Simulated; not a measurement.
# Fe10B4P2, PBE: a self-consistent calculation at fixed positions

Program: an electronic-structure code (development build), plane waves with its own PAW datasets. The cell is a crystal's, with a point defect. It was generated, and needn't be a real material.

## Input

Lengths are in Å, energies in eV and positions fractional. Keys for the starting density, mixing and convergence are left out.

```yaml
crystal:
  lattice:
    - [-0.008596, 5.359578, -0.001012]
    - [5.380815, -0.008596, 0.002716]
    - [2.68355, 2.676444, -5.090645]
  atoms:
    - { symbol: Fe, position: [0.857296, 0.374472, 0.009338], spin: 4.0 }
    - { symbol: B, position: [0.368358, 0.126364, 0.996032] }
    - { symbol: B, position: [0.13307, 0.627678, 0.007561] }
    - { symbol: B, position: [0.613765, 0.862828, 0.004059] }
    - { symbol: P, position: [0.251042, 0.253759, 0.497757] }
    - { symbol: P, position: [0.7422, 0.749685, 0.501244] }
    - { symbol: Fe, position: [0.008963, 0.000349, 0.00589], spin: 4.0 }
    - { symbol: Fe, position: [0.489747, 0.499787, 0.999362], spin: 4.0 }
    - { symbol: Fe, position: [0.8028, 0.291505, 0.726789], spin: 4.0 }
    - { symbol: Fe, position: [0.308575, 0.466804, 0.725432], spin: 4.0 }
    - { symbol: Fe, position: [0.466838, 0.973038, 0.718733], spin: 4.0 }
    - { symbol: B, position: [0.97433, 0.811427, 0.709525] }
    - { symbol: Fe, position: [0.712719, 0.530767, 0.273499], spin: 4.0 }
    - { symbol: Fe, position: [0.186389, 0.684603, 0.278202], spin: 4.0 }
    - { symbol: Fe, position: [0.034824, 0.19433, 0.271187], spin: 4.0 }
    - { symbol: Fe, position: [0.522371, 0.021848, 0.279093], spin: 4.0 }
kpoints:
  mp_grid: { grid: [4, 4, 4], shift: [0.5, 0.0, 0.0] }
magnetization:
  spin_polarized: true
scf:
  occupations: { method: fermi_dirac }
hamiltonian:
  pseudopotentials: { kind: paw }
  xc: pbe
total_charge: 2
basis:
  ecutwfc: 420
```

## Result

- Free energy: -46977.3457 eV per cell, -2936.0841 eV per atom (its zero depends on the PAW datasets)
- Energy extrapolated to zero smearing: -46977.1138 eV per cell
- Valence electrons: 180
- k-points at the start of the run: 32
- Spin: collinear
- Total spin moment of the cell: about 12.8 μB

Electrons near each atom are the smooth valence density's integral over a sphere (radii in Å: Fe 1.40, B 1.15, P 1.39). The spheres may overlap, only waves up to 11 Å⁻¹ are summed, and the values aren't ionic charges. The spin moments are the program's own, from other spheres that don't overlap.

| Atom | Electrons | Spin moment, μB |
|---|---|---|
| Fe 1 | 17.71 | 0.49 |
| B 2 | 3.35 | -0.07 |
| B 3 | 3.40 | -0.07 |
| B 4 | 3.14 | -0.07 |
| P 5 | 5.31 | -0.05 |
| P 6 | 5.34 | -0.05 |
| Fe 7 | 16.76 | 0.98 |
| Fe 8 | 16.85 | 1.18 |
| Fe 9 | 16.36 | 1.52 |
| Fe 10 | 16.41 | 1.34 |
| Fe 11 | 16.37 | 1.53 |
| B 12 | 2.46 | 0.01 |
| Fe 13 | 16.56 | 1.49 |
| Fe 14 | 16.44 | 1.34 |
| Fe 15 | 16.52 | 1.32 |
| Fe 16 | 16.45 | 1.49 |

Long-wave Fourier components of the smooth valence density, as its integral over the cell times exp(-iG·r), in electrons:

| h k l | d, Å | Re | Im |
|---|---|---|---|
| 0 0 1 | 5.091 | 25.7 | -13.2 |
| 0 1 0 | 4.759 | -11.8 | -19.7 |
| 0 1 1 | 4.755 | 3.11 | -9.30 |
| 1 0 1 | 4.744 | 12.1 | -6.73 |
| 1 0 0 | 4.742 | -3.13 | 4.60 |
| 1 -1 0 | 3.803 | -14.9 | 7.96 |
| 1 1 1 | 3.791 | 13.7 | -8.24 |
| 1 -1 1 | 3.049 | 2.55 | -5.89 |
| 1 -1 -1 | 3.046 | 21.5 | 1.43 |
| 1 1 0 | 3.042 | 17.8 | -19.8 |
| 1 1 2 | 3.040 | 19.4 | -1.77 |
| 0 1 -1 | 2.872 | -17.3 | -4.34 |
| 0 1 2 | 2.869 | -7.87 | 2.84 |
| 1 0 2 | 2.868 | 14.1 | 9.79 |

This state isn't known to be the ground state.
